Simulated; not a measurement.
# Pb2Pt4O8, r2SCAN: a self-consistent calculation at fixed positions

Program: an electronic-structure code (development build), plane waves with its own PAW datasets. The cell is strained, with displaced atoms. It was generated, and needn't be a real material.

## Input

Lengths are in Å, energies in eV and positions fractional. Keys for the starting density, mixing and convergence are left out.

```yaml
crystal:
  lattice:
    - [6.151178, -0.116367, -0.038053]
    - [-2.966626, 5.969496, 0.19825]
    - [-1.799652, -1.399152, 5.081162]
  atoms:
    - { symbol: Pb, position: [0.737187, 0.865108, 0.115911] }
    - { symbol: Pb, position: [0.225439, 0.115784, 0.853884] }
    - { symbol: Pt, position: [0.003452, 0.484226, 0.522236] }
    - { symbol: Pt, position: [0.491331, 0.980955, 0.50084] }
    - { symbol: Pt, position: [0.010478, 0.516855, 0.991211] }
    - { symbol: Pt, position: [0.517513, 0.531195, 0.520951] }
    - { symbol: O, position: [0.588655, 0.284211, 0.325122] }
    - { symbol: O, position: [0.375358, 0.713019, 0.689183] }
    - { symbol: O, position: [0.31604, 0.445054, 0.119954] }
    - { symbol: O, position: [0.656318, 0.501268, 0.875366] }
    - { symbol: O, position: [0.185607, 0.862224, 0.192998] }
    - { symbol: O, position: [0.855735, 0.17692, 0.845446] }
    - { symbol: O, position: [0.139821, 0.278615, 0.484984] }
    - { symbol: O, position: [0.865815, 0.701162, 0.532851] }
kpoints:
  mp_grid: { grid: [4, 3, 4], shift: [0.5, 0.5, 0.0] }
magnetization:
  spin_polarized: false
scf:
  occupations: { method: cold, width: 0.0182 }
  lower_state_search: "off"
hamiltonian:
  pseudopotentials: { kind: paw }
  xc: r2scan
basis:
  ecutwfc: 500
```

## Result

- Free energy: -78525.1412 eV per cell, -5608.9387 eV per atom (its zero depends on the PAW datasets)
- Energy extrapolated to zero smearing: -78525.1411 eV per cell
- Valence electrons: 148
- k-points at the start of the run: 24
- Spin: not polarised

Electrons near each atom are the smooth valence density's integral over a sphere (radii in Å: Pb 1.40, Pt 1.40, O 0.95). The spheres may overlap, only waves up to 11 Å⁻¹ are summed, and the values aren't ionic charges.

| Atom | Electrons |
|---|---|
| Pb 1 | 11.80 |
| Pb 2 | 11.85 |
| Pt 3 | 17.48 |
| Pt 4 | 17.18 |
| Pt 5 | 17.19 |
| Pt 6 | 17.47 |
| O 7 | 5.57 |
| O 8 | 5.74 |
| O 9 | 5.67 |
| O 10 | 5.71 |
| O 11 | 5.71 |
| O 12 | 5.64 |
| O 13 | 5.70 |
| O 14 | 5.76 |

Long-wave Fourier components of the smooth valence density, as the integral over the cell of the density times exp(-iG·r), in electrons:

| h k l | d, Å | Re | Im |
|---|---|---|---|
| 0 1 0 | 5.738 | -24.2 | 3.03 |
| 1 -1 0 | 5.356 | -10.2 | 2.84 |
| 0 0 1 | 5.111 | -17.0 | 6.55 |
| 1 0 0 | 5.016 | -0.10 | -2.66 |
| 1 0 -1 | 4.598 | 18.9 | -3.14 |
| 0 1 -1 | 4.381 | 1.77 | 2.93 |
| 1 -1 -1 | 4.119 | 8.38 | -0.68 |
| 0 1 1 | 3.426 | 10.6 | -5.96 |
| 1 -1 1 | 3.384 | 5.95 | -1.25 |
| 1 -2 0 | 3.320 | 0.90 | 0.82 |
| 1 1 -1 | 3.221 | -14.1 | 5.68 |
| 1 1 0 | 3.080 | -22.2 | -7.10 |
| 1 0 1 | 3.032 | 20.7 | 3.30 |
| 2 -1 -1 | 2.985 | -25.4 | -0.42 |

This state isn't known to be the ground state.
